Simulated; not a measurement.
# Se4Pt2Rb4, r2SCAN: a self-consistent calculation at fixed positions

Program: an electronic-structure code (development build), plane waves with its own PAW datasets. The cell is a slab in vacuum. It was generated, and needn't be a real material.

## Input

Lengths are in Å, energies in eV and positions fractional. Keys for the starting density, mixing and convergence are left out.

```yaml
crystal:
  lattice:
    - [6.748171, 0.0, 0.0]
    - [-1.060225, -3.555899, 0.0]
    - [0.0, 0.0, 23.478711]
  atoms:
    - { symbol: Se, position: [0.978192, 0.20701, 0.181931] }
    - { symbol: Se, position: [0.306853, 0.83351, 0.446592] }
    - { symbol: Se, position: [0.2892, 0.370722, 0.078781] }
    - { symbol: Se, position: [0.582057, 0.988042, 0.333044] }
    - { symbol: Pt, position: [0.144238, 0.788213, 0.124286] }
    - { symbol: Pt, position: [0.450958, 0.407077, 0.392195] }
    - { symbol: Rb, position: [0.76361, 0.114639, 0.048675] }
    - { symbol: Rb, position: [0.024873, 0.694639, 0.304194] }
    - { symbol: Rb, position: [0.555195, 0.497738, 0.212983] }
    - { symbol: Rb, position: [0.827888, 0.113608, 0.470176] }
kpoints:
  mp_grid: { grid: [3, 5, 1], shift: [0.0, 0.0, 0.0] }
magnetization:
  spin_polarized: false
scf:
  occupations: { method: fermi_dirac }
  lower_state_search: "off"
hamiltonian:
  pseudopotentials: { kind: paw }
  xc: r2scan
basis:
  ecutwfc: 500
```

## Result

- Free energy: -60107.2497 eV per cell, -6010.7250 eV per atom (its zero depends on the PAW datasets)
- Energy extrapolated to zero smearing: -60107.2494 eV per cell
- Valence electrons: 136
- k-points at the start of the run: 8
- Spin: not polarised

Electrons near each atom are the smooth valence density's integral over a sphere (radii in Å: Se 1.40, Pt 1.40, Rb 1.40). The spheres may overlap, only waves up to 11 Å⁻¹ are summed, and the values aren't ionic charges.

| Atom | Electrons |
|---|---|
| Se 1 | 15.16 |
| Se 2 | 15.18 |
| Se 3 | 15.36 |
| Se 4 | 15.22 |
| Pt 5 | 17.23 |
| Pt 6 | 17.16 |
| Rb 7 | 7.46 |
| Rb 8 | 7.47 |
| Rb 9 | 7.47 |
| Rb 10 | 7.46 |

Long-wave Fourier components of the smooth valence density, as the integral over the cell of the density times exp(-iG·r), in electrons:

| h k l | d, Å | Re | Im |
|---|---|---|---|
| 0 0 1 | 23.479 | -4.76 | -86.1 |
| 0 0 2 | 11.739 | 7.23 | -2.28 |
| 0 0 3 | 7.826 | -10.6 | -50.7 |
| 1 0 0 | 6.467 | -8.05 | -21.5 |
| 1 0 1 | 6.235 | 15.9 | -3.05 |
| 1 0 -1 | 6.235 | 36.4 | -8.78 |
| 0 0 4 | 5.870 | -28.2 | 5.77 |
| 1 0 2 | 5.664 | -20.1 | -51.8 |
| 1 0 -2 | 5.664 | 4.02 | 23.2 |
| 1 0 3 | 4.985 | -58.4 | 27.6 |
| 1 0 -3 | 4.985 | 1.76 | -0.25 |
| 0 0 5 | 4.696 | -4.98 | -2.43 |
| 1 0 4 | 4.346 | 12.7 | 27.2 |
| 1 0 -4 | 4.346 | 2.43 | 13.4 |

This state isn't known to be the ground state.
